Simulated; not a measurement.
# Ti2O4, r2SCAN: a self-consistent calculation at fixed positions

Program: an electronic-structure code (development build), plane waves with its own PAW datasets. The cell is strained, with displaced atoms. It was generated, and needn't be a real material.

## Input

Lengths are in Å, energies in eV and positions fractional. Keys for the starting density, mixing and convergence are left out.

```yaml
crystal:
  lattice:
    - [-1.90107853, 1.83976889, 4.72655081]
    - [1.95147082, -1.9602629, 4.79447407]
    - [1.90402438, 1.96320875, -4.77444433]
  atoms:
    - { symbol: Ti, position: [0.01502714, 0.00348782, 0.02406356], spin: 1.0 }
    - { symbol: Ti, position: [0.76689853, 0.28133843, 0.53452319], spin: 1.0 }
    - { symbol: O, position: [0.18118365, 0.18828667, 0.02087722] }
    - { symbol: O, position: [0.93865167, 0.44554221, 0.51572351] }
    - { symbol: O, position: [0.53919242, 0.07318381, 0.46124793] }
    - { symbol: O, position: [0.79562453, 0.82729143, 0.96536133] }
kpoints:
  mp_grid: { grid: [5, 5, 7], shift: [0.5, 0.0, 0.5] }
magnetization:
  spin_polarized: true
scf:
  occupations: { method: fermi_dirac }
hamiltonian:
  pseudopotentials: { kind: paw }
  xc: r2scan
total_charge: -1
basis:
  ecutwfc: 500
```

## Result

- Free energy: -7276.7790 eV per cell, -1212.7965 eV per atom (its zero depends on the PAW datasets)
- Energy extrapolated to zero smearing: -7276.7479 eV per cell
- Valence electrons: 49
- k-points at the start of the run: 88
- Spin: collinear
- Total spin moment of the cell: about 1.0 μB

Electrons near each atom are the smooth valence density's integral over a sphere (radii in Å: Ti 1.40, O 0.95). The spheres may overlap, only waves up to 11 Å⁻¹ are summed, and the values aren't ionic charges. The spin moments are the program's own, from other spheres that don't overlap.

| Atom | Electrons | Spin moment, μB |
|---|---|---|
| Ti 1 | 13.69 | 0.18 |
| Ti 2 | 12.97 | 0.41 |
| O 3 | 5.98 | -0.01 |
| O 4 | 5.99 | -0.01 |
| O 5 | 5.98 | -0.01 |
| O 6 | 6.06 | -0.01 |

Long-wave Fourier components of the smooth valence density, as its integral over the cell times exp(-iG·r), in electrons:

| h k l | d, Å | Re | Im |
|---|---|---|---|
| 1 1 -1 | 4.759 | 0.70 | 0.80 |
| 0 1 0 | 3.587 | 10.6 | -12.3 |
| 0 1 -1 | 3.562 | 14.3 | 14.0 |
| 1 0 -1 | 3.560 | 14.1 | -12.2 |
| 1 0 0 | 3.501 | 12.2 | 10.6 |
| 0 0 1 | 2.709 | 0.07 | 0.20 |
| 1 -1 0 | 2.705 | 0.00 | -1.13 |
| 1 2 -2 | 2.467 | -0.77 | 3.50 |
| 1 2 -1 | 2.463 | -0.84 | -0.99 |
| 2 1 -2 | 2.437 | -2.42 | -1.07 |
| 2 1 -1 | 2.406 | -2.79 | 0.55 |
| 2 2 -2 | 2.380 | 7.48 | -0.33 |
| 0 2 -1 | 2.378 | 3.79 | 0.95 |
| 1 1 -2 | 2.365 | 4.88 | 2.58 |

This state isn't known to be the ground state.
